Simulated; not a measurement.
# S4N4O, HSE06: a self-consistent calculation at fixed positions

Program: an electronic-structure code (development build), plane waves with its own PAW datasets. The cell is a crystal's, with a point defect. It was generated, and needn't be a real material.

## Input

Lengths are in Å, energies in eV and positions fractional. Keys for the starting density, mixing and convergence are left out.

```yaml
crystal:
  lattice:
    - [4.233308, -0.019928, 0.013843]
    - [-0.021427, 4.511909, -0.012246]
    - [1.637088, -0.027501, 7.309396]
  atoms:
    - { symbol: S, position: [0.160075, 0.382034, 0.179744] }
    - { symbol: S, position: [0.333459, 0.938939, 0.309286] }
    - { symbol: S, position: [0.821252, 0.630411, 0.822815] }
    - { symbol: S, position: [0.64427, 0.107443, 0.659098] }
    - { symbol: "N", position: [0.19786, 0.051653, 0.146826] }
    - { symbol: "N", position: [0.298365, 0.503478, 0.353943] }
    - { symbol: "N", position: [0.771743, 0.989413, 0.874549] }
    - { symbol: "N", position: [0.631036, 0.461062, 0.681305] }
    - { symbol: O, position: [0.765812, 0.255584, 0.025739] }
kpoints:
  mp_grid: { grid: [3, 2, 2], shift: [0, 0, 0] }
magnetization:
  spin_polarized: false
scf:
  occupations: { method: fermi_dirac }
hamiltonian:
  pseudopotentials: { kind: paw }
  xc: hse06
basis:
  ecutwfc: 420
```

## Result

The hybrid ran on the mesh above. Its free energy and density were then corrected to a 4×4×3 mesh, by adding the change that a PBE run showed between the two meshes.

- Free energy: -5697.5574 eV per cell, -633.0619 eV per atom (its zero depends on the PAW datasets)
- Valence electrons: 50
- k-points at the start of the run: 8
- Spin: not polarised

Electrons near each atom are the smooth valence density's integral over a sphere (radii in Å: S 1.32, N 1.02, O 0.95). The spheres may overlap, only waves up to 11 Å⁻¹ are summed, and the values aren't ionic charges.

| Atom | Electrons |
|---|---|
| S 1 | 6.66 |
| S 2 | 6.00 |
| S 3 | 6.10 |
| S 4 | 5.85 |
| N 5 | 5.47 |
| N 6 | 4.87 |
| N 7 | 4.95 |
| N 8 | 5.18 |
| O 9 | 5.46 |

Long-wave Fourier components of the smooth valence density, as its integral over the cell times exp(-iG·r), in electrons:

| h k l | d, Å | Re | Im |
|---|---|---|---|
| 0 0 1 | 7.304 | 6.68 | -1.36 |
| 0 1 0 | 4.512 | 0.82 | -8.02 |
| 1 0 0 | 4.128 | -2.09 | 4.00 |
| 1 0 1 | 3.993 | -14.3 | 3.51 |
| 0 1 -1 | 3.848 | 6.35 | -3.25 |
| 0 1 1 | 3.829 | 1.63 | -5.44 |
| 0 0 2 | 3.652 | -7.46 | -1.40 |
| 1 0 -1 | 3.294 | 23.6 | 7.98 |
| 1 0 2 | 3.097 | 1.95 | 5.35 |
| 1 -1 0 | 3.058 | -2.10 | 0.20 |
| 1 1 0 | 3.033 | 3.44 | 0.64 |
| 1 -1 1 | 3.006 | 1.86 | 0.91 |
| 1 1 1 | 2.974 | -3.22 | -0.40 |
| 0 1 -2 | 2.846 | 8.92 | -2.65 |

This state isn't known to be the ground state.
